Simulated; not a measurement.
# IO, PBE: a self-consistent calculation at fixed positions

Program: an electronic-structure code (development build), plane waves with its own PAW datasets. The system is an isolated atom, molecule or cluster in a periodic box.

## Input

Lengths are in Å, energies in eV and positions fractional. Keys for the starting density, mixing and convergence are left out.

```yaml
crystal:
  lattice:
    - [12.213659, 0.0, 0.0]
    - [0.0, 10.625331, 0.0]
    - [0.0, 0.0, 12.088789]
  atoms:
    - { symbol: I, position: [0.214359, 0.151767, 0.802006] }
    - { symbol: O, position: [0.0542, 0.26742, 0.77921] }
kpoints:
  mp_grid: { grid: [1, 1, 1], shift: [0.0, 0.0, 0.0] }
magnetization:
  spin_polarized: false
scf:
  occupations: { method: fermi_dirac, width: 0.1464 }
  lower_state_search: "off"
hamiltonian:
  pseudopotentials: { kind: paw }
  xc: pbe
basis:
  ecutwfc: 420
```

## Result

- Free energy: -8075.4916 eV per cell, -4037.7458 eV per atom (its zero depends on the PAW datasets)
- Energy extrapolated to zero smearing: -8075.3265 eV per cell
- Valence electrons: 23
- k-points at the start of the run: 1
- Spin: not polarised

Electrons near each atom are the smooth valence density's integral over a sphere (radii in Å: I 1.40, O 0.95). The spheres may overlap, only waves up to 11 Å⁻¹ are summed, and the values aren't ionic charges.

| Atom | Electrons |
|---|---|
| I 1 | 14.82 |
| O 2 | 5.19 |

Long-wave Fourier components of the smooth valence density, as its integral over the cell times exp(-iG·r), in electrons:

| h k l | d, Å | Re | Im |
|---|---|---|---|
| 1 0 0 | 12.214 | 9.35 | -17.8 |
| 0 0 1 | 12.089 | 6.28 | 21.2 |
| 0 1 0 | 10.625 | 8.56 | -19.0 |
| 1 0 1 | 8.592 | 18.5 | 3.57 |
| 1 0 -1 | 8.592 | -14.2 | -14.0 |
| 1 1 0 | 8.016 | -12.8 | -16.7 |
| 1 -1 0 | 8.016 | 15.6 | -0.14 |
| 0 1 1 | 7.981 | 20.3 | 2.68 |
| 0 1 -1 | 7.981 | -14.9 | -12.9 |
| 1 1 1 | 6.681 | 11.9 | -16.3 |
| 1 1 -1 | 6.681 | -19.2 | 7.31 |
| 1 -1 1 | 6.681 | 4.53 | 13.5 |
| 1 -1 -1 | 6.681 | 4.79 | -15.1 |
| 2 0 0 | 6.107 | -8.72 | -9.90 |

This state isn't known to be the ground state.
